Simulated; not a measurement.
# Ru2B4, a composed functional: a self-consistent calculation at fixed positions

Program: an electronic-structure code (development build), plane waves with its own PAW datasets. The cell is a known structure type with other elements put in, at an estimated volume. It was generated, and needn't be a real material.

## Input

Lengths are in Å, energies in eV and positions fractional. Keys for the starting density, mixing and convergence are left out.

```yaml
crystal:
  lattice:
    - [4.66747921, 0.0, 0.0]
    - [0.0, 2.86187078, 0.0]
    - [0.0, 0.0, 4.08155321]
  atoms:
    - { symbol: Ru, position: [0.25, 0.25, 0.1535] }
    - { symbol: Ru, position: [0.75, 0.75, 0.8465] }
    - { symbol: B, position: [0.058, 0.25, 0.632] }
    - { symbol: B, position: [0.442, 0.25, 0.632] }
    - { symbol: B, position: [0.558, 0.75, 0.368] }
    - { symbol: B, position: [0.942, 0.75, 0.368] }
kpoints:
  mp_grid: { grid: [4, 6, 5], shift: [0.5, 0.0, 0.0] }
magnetization:
  spin_polarized: false
scf:
  occupations: { method: methfessel_paxton, width: 0.0602 }
  lower_state_search: "off"
hamiltonian:
  pseudopotentials: { kind: paw }
  xc: { exchange: { rpw86: 0.79, pbe: 0.21 }, correlation: lda }
basis:
  ecutwfc: 420
```

## Result

- Free energy: -12570.9478 eV per cell, -2095.1580 eV per atom (its zero depends on the PAW datasets)
- Energy extrapolated to zero smearing: -12570.9474 eV per cell
- Valence electrons: 44
- k-points at the start of the run: 24
- Spin: not polarised

Electrons near each atom are the smooth valence density's integral over a sphere (radii in Å: Ru 1.40, B 1.15). The spheres may overlap, only waves up to 11 Å⁻¹ are summed, and the values aren't ionic charges.

| Atom | Electrons |
|---|---|
| Ru 1 | 15.69 |
| Ru 2 | 15.69 |
| B 3 | 3.35 |
| B 4 | 3.35 |
| B 5 | 3.35 |
| B 6 | 3.35 |

Long-wave Fourier components of the smooth valence density, as its integral over the cell times exp(-iG·r), in electrons:

| h k l | d, Å | Re | Im |
|---|---|---|---|
| 0 0 1 | 4.082 | 8.28 | 0.00 |
| 1 0 1 | 3.072 | -14.7 | 0.00 |
| 1 0 -1 | 3.072 | 14.7 | 0.00 |
| 1 1 0 | 2.440 | -16.9 | 0.00 |
| 1 -1 0 | 2.440 | 16.9 | 0.00 |
| 0 1 1 | 2.343 | -9.47 | 0.00 |
| 0 1 -1 | 2.343 | 9.47 | 0.00 |
| 2 0 0 | 2.334 | -12.0 | 0.00 |
| 1 1 1 | 2.094 | -6.38 | 0.00 |
| 1 1 -1 | 2.094 | -6.38 | 0.00 |
| 1 -1 1 | 2.094 | 6.38 | 0.00 |
| 1 -1 -1 | 2.094 | 6.38 | 0.00 |
| 0 0 2 | 2.041 | -4.63 | 0.00 |
| 2 0 1 | 2.026 | -7.84 | 0.00 |

This state isn't known to be the ground state.
